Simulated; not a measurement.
# Hf2, a composed functional: a self-consistent calculation at fixed positions

Program: an electronic-structure code (development build), plane waves with its own PAW datasets. The cell is strained, with displaced atoms. It was generated, and needn't be a real material.

## Input

Lengths are in Å, energies in eV and positions fractional. Keys for the starting density, mixing and convergence are left out.

```yaml
crystal:
  lattice:
    - [1.612036, 2.748766, 0.012783]
    - [-1.590388, 2.736267, 0.029258]
    - [-0.026114, 0.038475, 5.017079]
  atoms:
    - { symbol: Hf, position: [0.356521, 0.272767, 0.263266] }
    - { symbol: Hf, position: [0.754688, 0.583245, 0.755506] }
kpoints:
  mp_grid: { grid: [6, 6, 4], shift: [0.0, 0.5, 0.0] }
magnetization:
  spin_polarized: false
scf:
  occupations: { method: fermi_dirac }
  lower_state_search: "off"
hamiltonian:
  pseudopotentials: { kind: paw }
  xc: { exchange: r2scan, correlation: pbesol }
basis:
  ecutwfc: 500
```

## Result

- Free energy: -31489.9997 eV per cell, -15744.9999 eV per atom (its zero depends on the PAW datasets)
- Energy extrapolated to zero smearing: -31489.9787 eV per cell
- Valence electrons: 52
- k-points at the start of the run: 72
- Spin: not polarised

Electrons near each atom are the smooth valence density's integral over a sphere (radii in Å: Hf 1.40). The spheres may overlap, only waves up to 11 Å⁻¹ are summed, and the values aren't ionic charges.

| Atom | Electrons |
|---|---|
| Hf 1 | 24.00 |
| Hf 2 | 24.00 |

Long-wave Fourier components of the smooth valence density, as its integral over the cell times exp(-iG·r), in electrons:

| h k l | d, Å | Re | Im |
|---|---|---|---|
| 0 0 1 | 5.016 | -1.09 | 0.06 |
| 1 0 0 | 2.775 | -9.79 | 3.57 |
| 0 1 0 | 2.756 | -16.5 | -8.04 |
| 1 1 0 | 2.742 | -19.8 | -2.04 |
| 0 0 2 | 2.508 | -30.1 | 3.57 |
| 0 1 1 | 2.433 | -22.1 | -9.19 |
| 1 0 -1 | 2.429 | 27.0 | -8.07 |
| 1 0 1 | 2.427 | -25.4 | 11.0 |
| 1 1 1 | 2.422 | 23.7 | 1.04 |
| 0 1 -1 | 2.398 | 21.4 | 12.0 |
| 1 1 -1 | 2.391 | -22.2 | -3.63 |
| 0 1 2 | 1.871 | 12.8 | 4.46 |
| 1 1 2 | 1.865 | 12.9 | -0.19 |
| 1 0 -2 | 1.862 | 5.95 | -1.40 |

This state isn't known to be the ground state.
